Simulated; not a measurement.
# Sn2I2As4K4, PBE: a self-consistent calculation at fixed positions

Program: an electronic-structure code (development build), plane waves with its own PAW datasets. The cell is a known structure type with other elements put in, then strained and with its atoms displaced. It was generated, and needn't be a real material.

## Input

Lengths are in Å, energies in eV and positions fractional. Keys for the starting density, mixing and convergence are left out.

```yaml
crystal:
  lattice:
    - [0.047505, -0.057265, 6.902046]
    - [7.105615, -0.055889, 0.048657]
    - [3.467593, 7.712655, -3.491197]
  atoms:
    - { symbol: Sn, position: [0.732396, 0.515109, 0.983249] }
    - { symbol: Sn, position: [0.257312, 0.517957, 0.010676] }
    - { symbol: I, position: [0.252028, 0.971284, 0.011279] }
    - { symbol: I, position: [0.759027, 0.001941, 0.992921] }
    - { symbol: As, position: [0.592154, 0.624607, 0.195269] }
    - { symbol: As, position: [0.398543, 0.372948, 0.805513] }
    - { symbol: As, position: [0.906782, 0.787887, 0.815074] }
    - { symbol: As, position: [0.092849, 0.223039, 0.185682] }
    - { symbol: K, position: [0.835551, 0.407077, 0.663897] }
    - { symbol: K, position: [0.175582, 0.585351, 0.348085] }
    - { symbol: K, position: [0.676539, 0.084037, 0.345696] }
    - { symbol: K, position: [0.348846, 0.950428, 0.663969] }
kpoints:
  mp_grid: { grid: [3, 3, 3], shift: [0.5, 0.0, 0.5] }
magnetization:
  spin_polarized: false
scf:
  occupations: { method: fermi_dirac, width: 0.0111 }
  lower_state_search: "off"
hamiltonian:
  pseudopotentials: { kind: paw }
  xc: pbe
basis:
  ecutwfc: 420
```

## Result

- Free energy: -52650.8577 eV per cell, -4387.5715 eV per atom (its zero depends on the PAW datasets)
- Energy extrapolated to zero smearing: -52650.8566 eV per cell
- Valence electrons: 158
- k-points at the start of the run: 14
- Spin: not polarised

Electrons near each atom are the smooth valence density's integral over a sphere (radii in Å: Sn 1.40, I 1.40, As 1.40, K 1.40). The spheres may overlap, only waves up to 11 Å⁻¹ are summed, and the values aren't ionic charges.

| Atom | Electrons |
|---|---|
| Sn 1 | 12.28 |
| Sn 2 | 12.32 |
| I 3 | 15.14 |
| I 4 | 15.14 |
| As 5 | 13.99 |
| As 6 | 13.90 |
| As 7 | 14.05 |
| As 8 | 13.96 |
| K 9 | 7.84 |
| K 10 | 7.84 |
| K 11 | 7.82 |
| K 12 | 7.84 |

Long-wave Fourier components of the smooth valence density, as its integral over the cell times exp(-iG·r), in electrons:

| h k l | d, Å | Re | Im |
|---|---|---|---|
| 0 0 1 | 7.710 | 59.7 | 0.62 |
| 0 1 0 | 6.491 | -7.29 | 2.84 |
| 0 1 1 | 6.415 | -3.67 | 6.54 |
| 1 0 -1 | 6.338 | 3.60 | -0.23 |
| 1 0 0 | 6.261 | -1.33 | -0.40 |
| 1 1 0 | 4.984 | -0.85 | 0.84 |
| 1 -1 -1 | 4.917 | -5.58 | -0.29 |
| 1 1 -1 | 4.230 | 24.5 | 1.93 |
| 0 1 -1 | 4.196 | 5.24 | 4.11 |
| 1 0 -2 | 4.155 | 7.61 | -0.56 |
| 1 -1 -2 | 4.147 | -24.9 | -0.69 |
| 1 -1 0 | 4.144 | 18.7 | 1.92 |
| 1 1 1 | 4.143 | -18.5 | -2.95 |
| 0 1 2 | 4.134 | 7.15 | 3.75 |

This state isn't known to be the ground state.
